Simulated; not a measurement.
# Bi2I2Te2S3, r2SCAN0: a self-consistent calculation at fixed positions

Program: an electronic-structure code (development build), plane waves with its own PAW datasets. The cell is a known structure type with other elements put in, at an estimated volume. It was generated, and needn't be a real material.

## Input

Lengths are in Å, energies in eV and positions fractional. Keys for the starting density, mixing and convergence are left out.

```yaml
crystal:
  lattice:
    - [2.205027, 3.819217, 0.0]
    - [-2.205027, 3.819217, 0.0]
    - [0.0, 0.0, 17.548636]
  atoms:
    - { symbol: Bi, position: [0.0, 0.0, 0.19477] }
    - { symbol: Bi, position: [0.0, 0.0, 0.80523] }
    - { symbol: I, position: [0.33333, 0.33334, 0.60123] }
    - { symbol: I, position: [0.66667, 0.66666, 0.39877] }
    - { symbol: Te, position: [0.33333, 0.33334, 0.9106] }
    - { symbol: Te, position: [0.66667, 0.66666, 0.0894] }
    - { symbol: S, position: [0.33333, 0.33334, 0.29817] }
    - { symbol: S, position: [0.66667, 0.66666, 0.70183] }
    - { symbol: S, position: [0.0, 0.0, 0.5] }
kpoints:
  mp_grid: { grid: [3, 3, 1], shift: [0, 0, 0] }
magnetization:
  spin_polarized: false
scf:
  occupations: { method: fermi_dirac }
hamiltonian:
  pseudopotentials: { kind: paw }
  xc: r2scan0
basis:
  ecutwfc: 500
```

## Result

The hybrid ran on the mesh above. Its free energy and density were then corrected to a 5×5×1 mesh, by adding the change that an r2SCAN run showed between the two meshes.

- Free energy: -56575.4610 eV per cell, -6286.1623 eV per atom (its zero depends on the PAW datasets)
- Valence electrons: 114
- k-points at the start of the run: 3
- Spin: not polarised

Electrons near each atom are the smooth valence density's integral over a sphere (radii in Å: Bi 1.40, I 1.40, Te 1.40, S 1.32). The spheres may overlap, only waves up to 11 Å⁻¹ are summed, and the values aren't ionic charges.

| Atom | Electrons |
|---|---|
| Bi 1 | 12.53 |
| Bi 2 | 12.53 |
| I 3 | 14.81 |
| I 4 | 14.81 |
| Te 5 | 13.98 |
| Te 6 | 13.98 |
| S 7 | 5.05 |
| S 8 | 5.05 |
| S 9 | 4.80 |

Long-wave Fourier components of the smooth valence density, as its integral over the cell times exp(-iG·r), in electrons:

| h k l | d, Å | Re | Im |
|---|---|---|---|
| 0 0 1 | 17.549 | 0.34 | 0.00 |
| 0 0 2 | 8.774 | -2.38 | 0.00 |
| 0 0 3 | 5.849 | -11.7 | 0.00 |
| 0 0 4 | 4.387 | -25.8 | 0.00 |
| 1 1 0 | 3.819 | -3.95 | 0.00 |
| 0 1 0 | 3.819 | -3.95 | 0.00 |
| 1 0 0 | 3.819 | -3.95 | 0.00 |
| 1 1 1 | 3.732 | -12.2 | 0.00 |
| 1 1 -1 | 3.732 | 20.7 | 0.00 |
| 0 1 1 | 3.732 | 20.7 | 0.00 |
| 0 1 -1 | 3.732 | -12.2 | 0.00 |
| 1 0 1 | 3.732 | 20.7 | 0.00 |
| 1 0 -1 | 3.732 | -12.2 | 0.00 |
| 0 0 5 | 3.510 | 10.7 | 0.00 |

This state isn't known to be the ground state.
